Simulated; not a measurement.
# Co2VGa, r2SCAN: a self-consistent calculation at fixed positions

Program: an electronic-structure code (development build), plane waves with its own PAW datasets. The cell matches entry 1524871 of the Crystallography Open Database, at 1.026 times its volume per atom.

## Input

Lengths are in Å, energies in eV and positions fractional. Keys for the starting density, mixing and convergence are left out.

```yaml
crystal:
  lattice:
    - [0.0, 2.916166, 2.916166]
    - [2.916166, 0.0, 2.916166]
    - [2.916166, 2.916166, 0.0]
  atoms:
    - { symbol: Co, position: [0.25, 0.25, 0.25] }
    - { symbol: Co, position: [0.75, 0.75, 0.75] }
    - { symbol: V, position: [0.5, 0.5, 0.5] }
    - { symbol: Ga, position: [0.0, 0.0, 0.0] }
kpoints:
  mp_grid: { grid: [5, 5, 5], shift: [0.0, 0.0, 0.0] }
magnetization:
  spin_polarized: false
scf:
  occupations: { method: cold, width: 0.0612 }
  lower_state_search: "off"
hamiltonian:
  pseudopotentials: { kind: paw }
  xc: r2scan
basis:
  ecutwfc: 500
```

## Result

- Free energy: -16970.8629 eV per cell, -4242.7157 eV per atom (its zero depends on the PAW datasets)
- Energy extrapolated to zero smearing: -16970.8625 eV per cell
- Valence electrons: 60
- k-points at the start of the run: 10
- Spin: not polarised

Electrons near each atom are the smooth valence density's integral over a sphere (radii in Å: Co 1.39, V 1.40, Ga 1.40). The spheres may overlap, only waves up to 11 Å⁻¹ are summed, and the values aren't ionic charges.

| Atom | Electrons |
|---|---|
| Co 1 | 17.08 |
| Co 2 | 17.08 |
| V 3 | 12.50 |
| Ga 4 | 12.63 |

Long-wave Fourier components of the smooth valence density, as its integral over the cell times exp(-iG·r), in electrons:

| h k l | d, Å | Re | Im |
|---|---|---|---|
| 0 0 1 | 3.367 | 0.68 | 0.00 |
| 0 1 0 | 3.367 | 0.68 | 0.00 |
| 1 0 0 | 3.367 | 0.68 | 0.00 |
| 1 1 1 | 3.367 | 0.68 | 0.00 |
| 0 1 1 | 2.916 | -7.85 | 0.00 |
| 1 0 1 | 2.916 | -7.85 | 0.00 |
| 1 1 0 | 2.916 | -7.85 | 0.00 |
| 0 1 -1 | 2.062 | 32.5 | 0.00 |
| 1 0 -1 | 2.062 | 32.5 | 0.00 |
| 1 1 2 | 2.062 | 32.5 | 0.00 |
| 1 2 1 | 2.062 | 32.5 | 0.00 |
| 1 -1 0 | 2.062 | 32.5 | 0.00 |
| 2 1 1 | 2.062 | 32.5 | 0.00 |
| 0 1 2 | 1.758 | 1.47 | 0.00 |

This state isn't known to be the ground state.
